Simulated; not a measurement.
# Pr2O2I2, a composed functional: a self-consistent calculation at fixed positions

Program: an electronic-structure code (development build), plane waves with its own PAW datasets. The cell matches entry 1530611 of the Crystallography Open Database, at 1.001 times its volume per atom.

## Input

Lengths are in Å, energies in eV and positions fractional. Keys for the starting density, mixing and convergence are left out.

```yaml
crystal:
  lattice:
    - [4.087914, 0.0, 0.0]
    - [0.0, 4.087914, 0.0]
    - [0.0, 0.0, 9.166291]
  atoms:
    - { symbol: Pr, position: [0.0, 0.5, 0.131] }
    - { symbol: Pr, position: [0.5, 0.0, 0.869] }
    - { symbol: O, position: [0.0, 0.0, 0.0] }
    - { symbol: O, position: [0.5, 0.5, 0.0] }
    - { symbol: I, position: [0.0, 0.5, 0.672] }
    - { symbol: I, position: [0.5, 0.0, 0.328] }
kpoints:
  mp_grid: { grid: [3, 3, 1], shift: [0, 0, 0] }
magnetization:
  spin_polarized: false
scf:
  occupations: { method: fermi_dirac }
hamiltonian:
  pseudopotentials: { kind: paw }
  xc: { exchange: pbesol, correlation: pbesol, exx: { coeff: 0.392 } }
basis:
  ecutwfc: 420
```

## Result

The hybrid ran on the mesh above. Its free energy and density were then corrected to a 5×5×2 mesh, by adding the change that a PBEsol run showed between the two meshes.

- Free energy: -29855.6645 eV per cell, -4975.9441 eV per atom (its zero depends on the PAW datasets)
- Valence electrons: 72
- Spin: not polarised

Electrons near each atom are the smooth valence density's integral over a sphere (radii in Å: Pr 1.40, O 0.95, I 1.40). The spheres may overlap, only waves up to 11 Å⁻¹ are summed, and the values aren't ionic charges.

| Atom | Electrons |
|---|---|
| Pr 1 | 10.32 |
| Pr 2 | 10.32 |
| O 3 | 5.75 |
| O 4 | 5.75 |
| I 5 | 15.16 |
| I 6 | 15.16 |

Long-wave Fourier components of the smooth valence density, as its integral over the cell times exp(-iG·r), in electrons:

| h k l | d, Å | Re | Im |
|---|---|---|---|
| 0 0 1 | 9.166 | 12.5 | 0.00 |
| 0 0 2 | 4.583 | -5.13 | 0.00 |
| 0 1 1 | 3.733 | 0.00 | -10.6 |
| 0 1 -1 | 3.733 | 0.00 | 10.6 |
| 1 0 1 | 3.733 | 0.00 | 10.7 |
| 1 0 -1 | 3.733 | 0.00 | -10.7 |
| 0 0 3 | 3.055 | 20.7 | 0.00 |
| 0 1 2 | 3.051 | 0.00 | 28.4 |
| 0 1 -2 | 3.051 | 0.00 | -28.4 |
| 1 0 2 | 3.051 | 0.00 | -28.5 |
| 1 0 -2 | 3.051 | 0.00 | 28.5 |
| 1 1 0 | 2.891 | -21.1 | 0.00 |
| 1 -1 0 | 2.891 | -21.1 | 0.00 |
| 1 1 1 | 2.757 | 10.7 | 0.00 |

This state isn't known to be the ground state.
